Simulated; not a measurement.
# Co3Nb3Sn3NiRh2Cl4, PBE: a self-consistent calculation at fixed positions

Program: an electronic-structure code (development build), plane waves with its own PAW datasets. The cell is a stack of two films. It was generated, and needn't be a real material.

## Input

Lengths are in Å, energies in eV and positions fractional. Keys for the starting density, mixing and convergence are left out.

```yaml
crystal:
  lattice:
    - [4.057482, -0.006881, -0.035936]
    - [0.010716, -6.27146, 0.064728]
    - [-0.111693, -0.129167, 12.536365]
  atoms:
    - { symbol: Co, position: [0.667236, 0.649427, 0.08908] }
    - { symbol: Co, position: [0.218452, 0.141823, 0.263921] }
    - { symbol: Co, position: [0.640191, 0.632168, 0.446307] }
    - { symbol: Nb, position: [0.173475, 0.408223, 0.090185] }
    - { symbol: Nb, position: [0.69652, 0.895886, 0.266909] }
    - { symbol: Nb, position: [0.187685, 0.404614, 0.436538] }
    - { symbol: Sn, position: [0.666879, 0.154046, 0.083286] }
    - { symbol: Sn, position: [0.156707, 0.652221, 0.261733] }
    - { symbol: Sn, position: [0.686535, 0.146774, 0.445157] }
    - { symbol: Ni, position: [0.500153, 0.252589, 0.597677] }
    - { symbol: Rh, position: [0.954135, 0.736799, 0.801668] }
    - { symbol: Rh, position: [0.492517, 0.298205, 0.830119] }
    - { symbol: Cl, position: [0.943323, 0.127095, 0.717748] }
    - { symbol: Cl, position: [0.466832, 0.93083, 0.914362] }
    - { symbol: Cl, position: [0.462371, 0.610351, 0.703046] }
    - { symbol: Cl, position: [0.954639, 0.468492, 0.926653] }
kpoints:
  mp_grid: { grid: [5, 3, 2], shift: [0.5, 0.5, 0.0] }
magnetization:
  spin_polarized: false
scf:
  occupations: { method: fermi_dirac }
  lower_state_search: "off"
hamiltonian:
  pseudopotentials: { kind: paw }
  xc: pbe
basis:
  ecutwfc: 420
```

## Result

- Free energy: -70061.5291 eV per cell, -4378.8456 eV per atom (its zero depends on the PAW datasets)
- Energy extrapolated to zero smearing: -70061.2407 eV per cell
- Valence electrons: 212
- k-points at the start of the run: 16
- Spin: not polarised

Electrons near each atom are the smooth valence density's integral over a sphere (radii in Å: Co 1.39, Nb 1.40, Sn 1.40, Ni 1.38, Rh 1.40, Cl 1.28). The spheres may overlap, only waves up to 11 Å⁻¹ are summed, and the values aren't ionic charges.

| Atom | Electrons |
|---|---|
| Co 1 | 16.51 |
| Co 2 | 16.61 |
| Co 3 | 16.51 |
| Nb 4 | 11.76 |
| Nb 5 | 11.63 |
| Nb 6 | 11.61 |
| Sn 7 | 12.49 |
| Sn 8 | 12.71 |
| Sn 9 | 12.71 |
| Ni 10 | 17.67 |
| Rh 11 | 16.08 |
| Rh 12 | 16.02 |
| Cl 13 | 6.20 |
| Cl 14 | 6.20 |
| Cl 15 | 6.22 |
| Cl 16 | 6.52 |

Long-wave Fourier components of the smooth valence density, as its integral over the cell times exp(-iG·r), in electrons:

| h k l | d, Å | Re | Im |
|---|---|---|---|
| 0 0 1 | 12.533 | -0.13 | -19.9 |
| 0 1 0 | 6.270 | -19.2 | -18.4 |
| 0 0 2 | 6.266 | -9.97 | 8.09 |
| 0 1 1 | 5.655 | 6.78 | 6.98 |
| 0 1 -1 | 5.562 | -10.4 | 18.5 |
| 0 1 2 | 4.479 | -32.8 | -13.0 |
| 0 1 -2 | 4.387 | -8.04 | -15.5 |
| 0 0 3 | 4.178 | -22.9 | -21.4 |
| 1 0 0 | 4.057 | -28.3 | 15.3 |
| 1 0 -1 | 3.880 | 19.6 | 8.85 |
| 1 0 1 | 3.840 | 5.36 | -4.99 |
| 0 1 3 | 3.510 | 25.2 | 25.3 |
| 0 1 -3 | 3.444 | -2.09 | -29.4 |
| 1 0 -2 | 3.434 | -28.0 | 13.6 |

This state isn't known to be the ground state.
